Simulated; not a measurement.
# Ca4Au4Re2, PBEsol: a self-consistent calculation at fixed positions

Program: an electronic-structure code (development build), plane waves with its own PAW datasets. The cell is a known structure type with other elements put in, at an estimated volume. It was generated, and needn't be a real material.

## Input

Lengths are in Å, energies in eV and positions fractional. Keys for the starting density, mixing and convergence are left out.

```yaml
crystal:
  lattice:
    - [7.537765, 0.0, 0.0]
    - [0.0, 7.537765, 0.0]
    - [0.0, 0.0, 3.587331]
  atoms:
    - { symbol: Ca, position: [0.1733, 0.6733, 0.5] }
    - { symbol: Ca, position: [0.3267, 0.1733, 0.5] }
    - { symbol: Ca, position: [0.8267, 0.3267, 0.5] }
    - { symbol: Ca, position: [0.6733, 0.8267, 0.5] }
    - { symbol: Au, position: [0.62284, 0.12284, 0.0] }
    - { symbol: Au, position: [0.87716, 0.62284, 0.0] }
    - { symbol: Au, position: [0.37716, 0.87716, 0.0] }
    - { symbol: Au, position: [0.12284, 0.37716, 0.0] }
    - { symbol: Re, position: [0.0, 0.0, 0.0] }
    - { symbol: Re, position: [0.5, 0.5, 0.0] }
kpoints:
  mp_grid: { grid: [3, 3, 5], shift: [0.5, 0.5, 0.0] }
magnetization:
  spin_polarized: false
scf:
  occupations: { method: methfessel_paxton, width: 0.1311 }
  lower_state_search: "off"
hamiltonian:
  pseudopotentials: { kind: paw }
  xc: pbesol
basis:
  ecutwfc: 420
```

## Result

- Free energy: -80675.3062 eV per cell, -8067.5306 eV per atom (its zero depends on the PAW datasets)
- Energy extrapolated to zero smearing: -80675.3065 eV per cell
- Valence electrons: 146
- k-points at the start of the run: 9
- Spin: not polarised

Electrons near each atom are the smooth valence density's integral over a sphere (radii in Å: Ca 1.40, Au 1.40, Re 1.40). The spheres may overlap, only waves up to 11 Å⁻¹ are summed, and the values aren't ionic charges.

| Atom | Electrons |
|---|---|
| Ca 1 | 8.68 |
| Ca 2 | 8.68 |
| Ca 3 | 8.68 |
| Ca 4 | 8.68 |
| Au 5 | 18.03 |
| Au 6 | 18.03 |
| Au 7 | 18.03 |
| Au 8 | 18.03 |
| Re 9 | 13.21 |
| Re 10 | 13.21 |

Long-wave Fourier components of the smooth valence density, as its integral over the cell times exp(-iG·r), in electrons:

| h k l | d, Å | Re | Im |
|---|---|---|---|
| 1 1 0 | 5.330 | -15.4 | 0.00 |
| 1 -1 0 | 5.330 | -15.4 | 0.00 |
| 0 2 0 | 3.769 | 6.39 | 0.00 |
| 2 0 0 | 3.769 | 6.39 | 0.00 |
| 0 0 1 | 3.587 | 47.2 | 0.00 |
| 1 2 0 | 3.371 | 17.8 | 0.00 |
| 1 -2 0 | 3.371 | -17.8 | 0.00 |
| 2 1 0 | 3.371 | -17.8 | 0.00 |
| 2 -1 0 | 3.371 | 17.8 | 0.00 |
| 1 1 1 | 2.976 | -2.97 | 0.00 |
| 1 1 -1 | 2.976 | -2.97 | 0.00 |
| 1 -1 1 | 2.976 | -2.97 | 0.00 |
| 1 -1 -1 | 2.976 | -2.97 | 0.00 |
| 2 2 0 | 2.665 | 20.7 | 0.00 |

This state isn't known to be the ground state.
